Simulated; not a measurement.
# ScNi4Sn, PBE with spin-orbit coupling: a self-consistent calculation at fixed positions

Program: an electronic-structure code (development build), plane waves with its own PAW datasets. The cell is strained, with displaced atoms. It was generated, and needn't be a real material.

## Input

Lengths are in Å, energies in eV and positions fractional. Keys for the starting density, mixing and convergence are left out.

```yaml
crystal:
  lattice:
    - [-0.012905, 3.497306, 3.479385]
    - [3.471968, 0.055006, 3.411474]
    - [3.657247, 3.614674, -0.130273]
  atoms:
    - { symbol: Sc, position: [0.998483, 0.977869, 0.971154] }
    - { symbol: Ni, position: [0.560776, 0.635874, 0.695744] }
    - { symbol: Ni, position: [0.148197, 0.619852, 0.551166] }
    - { symbol: Ni, position: [0.679758, 0.581215, 0.152992] }
    - { symbol: Ni, position: [0.59631, 0.095508, 0.665686] }
    - { symbol: Sn, position: [0.303646, 0.240355, 0.2889] }
kpoints:
  mp_grid: { grid: [5, 5, 4], shift: [0.0, 0.0, 0.0] }
magnetization:
  noncollinear: true
  spin_orbit: true
scf:
  occupations: { method: cold, width: 0.28 }
hamiltonian:
  pseudopotentials: { kind: paw_fr }
  xc: pbe
basis:
  ecutwfc: 420
```

## Result

- Free energy: -31523.5505 eV per cell, -5253.9251 eV per atom (its zero depends on the PAW datasets)
- Energy extrapolated to zero smearing: -31523.5771 eV per cell
- Valence electrons: 97
- k-points at the start of the run: 51
- Spin: spinor wavefunctions, with every site's spin moment under 0.01 μB

Electrons near each atom are the smooth valence density's integral over a sphere (radii in Å: Sc 1.40, Ni 1.38, Sn 1.40). The spheres may overlap, only waves up to 11 Å⁻¹ are summed, and the values aren't ionic charges.

| Atom | Electrons |
|---|---|
| Sc 1 | 9.66 |
| Ni 2 | 17.84 |
| Ni 3 | 17.80 |
| Ni 4 | 17.68 |
| Ni 5 | 17.85 |
| Sn 6 | 12.45 |

Long-wave Fourier components of the smooth valence density, as its integral over the cell times exp(-iG·r), in electrons:

| h k l | d, Å | Re | Im |
|---|---|---|---|
| 0 0 1 | 4.249 | -13.5 | 11.6 |
| 1 0 0 | 4.067 | -19.7 | 6.51 |
| 1 1 1 | 4.046 | -4.77 | -12.9 |
| 0 1 0 | 3.965 | -13.6 | 11.9 |
| 0 1 1 | 3.564 | -2.95 | 7.57 |
| 1 0 1 | 3.525 | 0.30 | 3.82 |
| 1 1 0 | 3.506 | -1.60 | 3.38 |
| 1 0 -1 | 2.571 | 9.35 | 22.4 |
| 1 1 2 | 2.568 | 8.71 | 16.9 |
| 0 1 -1 | 2.506 | 12.3 | -9.42 |
| 2 1 1 | 2.467 | 7.52 | -12.7 |
| 1 -1 0 | 2.448 | 7.83 | -2.51 |
| 1 2 1 | 2.433 | 10.4 | 2.93 |
| 0 1 2 | 2.211 | 14.1 | 19.1 |

This state isn't known to be the ground state.
